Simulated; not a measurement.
# Li2CaF8Hf, PBE: a self-consistent calculation at fixed positions

Program: an electronic-structure code (development build), plane waves with its own PAW datasets. The cell is strained, with displaced atoms. It was generated, and needn't be a real material.

## Input

Lengths are in Å, energies in eV and positions fractional. Keys for the starting density, mixing and convergence are left out.

```yaml
crystal:
  lattice:
    - [-0.039629, 5.282881, -0.047478]
    - [5.086023, -0.039629, 0.066992]
    - [2.454158, 2.670556, -5.385892]
  atoms:
    - { symbol: Li, position: [0.477717, 0.513328, 0.996862] }
    - { symbol: Ca, position: [0.986982, 0.029273, 0.968766] }
    - { symbol: F, position: [0.580431, 0.688208, 0.161568] }
    - { symbol: F, position: [0.305029, 0.721109, 0.807718] }
    - { symbol: F, position: [0.255634, 0.089689, 0.208349] }
    - { symbol: F, position: [0.883342, 0.447961, 0.81481] }
    - { symbol: F, position: [0.994511, 0.604839, 0.373624] }
    - { symbol: F, position: [0.385217, 0.378764, 0.648539] }
    - { symbol: F, position: [0.630825, 0.033919, 0.334336] }
    - { symbol: F, position: [0.979585, 0.999424, 0.638698] }
    - { symbol: Hf, position: [0.251164, 0.72961, 0.5258] }
    - { symbol: Li, position: [0.736825, 0.249008, 0.50347] }
kpoints:
  mp_grid: { grid: [4, 4, 4], shift: [0.0, 0.0, 0.5] }
magnetization:
  spin_polarized: false
scf:
  occupations: { method: fermi_dirac }
  lower_state_search: "off"
hamiltonian:
  pseudopotentials: { kind: paw }
  xc: pbe
basis:
  ecutwfc: 420
```

## Result

- Free energy: -24433.8180 eV per cell, -2036.1515 eV per atom (its zero depends on the PAW datasets)
- Energy extrapolated to zero smearing: -24433.8180 eV per cell
- Valence electrons: 98
- k-points at the start of the run: 32
- Spin: not polarised

Electrons near each atom are the smooth valence density's integral over a sphere (radii in Å: Li 1.40, Ca 1.40, F 0.96, Hf 1.40). The spheres may overlap, only waves up to 11 Å⁻¹ are summed, and the values aren't ionic charges.

| Atom | Electrons |
|---|---|
| Li 1 | 3.48 |
| Ca 2 | 8.55 |
| F 3 | 6.73 |
| F 4 | 6.81 |
| F 5 | 6.73 |
| F 6 | 6.78 |
| F 7 | 6.73 |
| F 8 | 6.81 |
| F 9 | 6.75 |
| F 10 | 6.76 |
| Hf 11 | 24.38 |
| Li 12 | 3.22 |

Long-wave Fourier components of the smooth valence density, as its integral over the cell times exp(-iG·r), in electrons:

| h k l | d, Å | Re | Im |
|---|---|---|---|
| 0 0 1 | 5.394 | -20.1 | 5.19 |
| 1 0 1 | 4.777 | 8.29 | 27.1 |
| 1 0 0 | 4.711 | 5.22 | -22.2 |
| 0 1 0 | 4.646 | 1.07 | 22.5 |
| 0 1 1 | 4.554 | 3.65 | -24.8 |
| 1 -1 0 | 3.691 | -13.4 | 3.90 |
| 1 1 1 | 3.636 | -14.8 | 3.24 |
| 1 -1 1 | 3.091 | 20.9 | -0.65 |
| 1 1 0 | 3.024 | 24.1 | 0.15 |
| 1 1 2 | 3.006 | 22.6 | -4.40 |
| 1 -1 -1 | 3.003 | 26.8 | 2.61 |
| 1 0 2 | 2.997 | -5.77 | -1.19 |
| 0 1 -1 | 2.972 | 2.65 | -3.90 |
| 1 0 -1 | 2.948 | -7.81 | 6.84 |

This state isn't known to be the ground state.
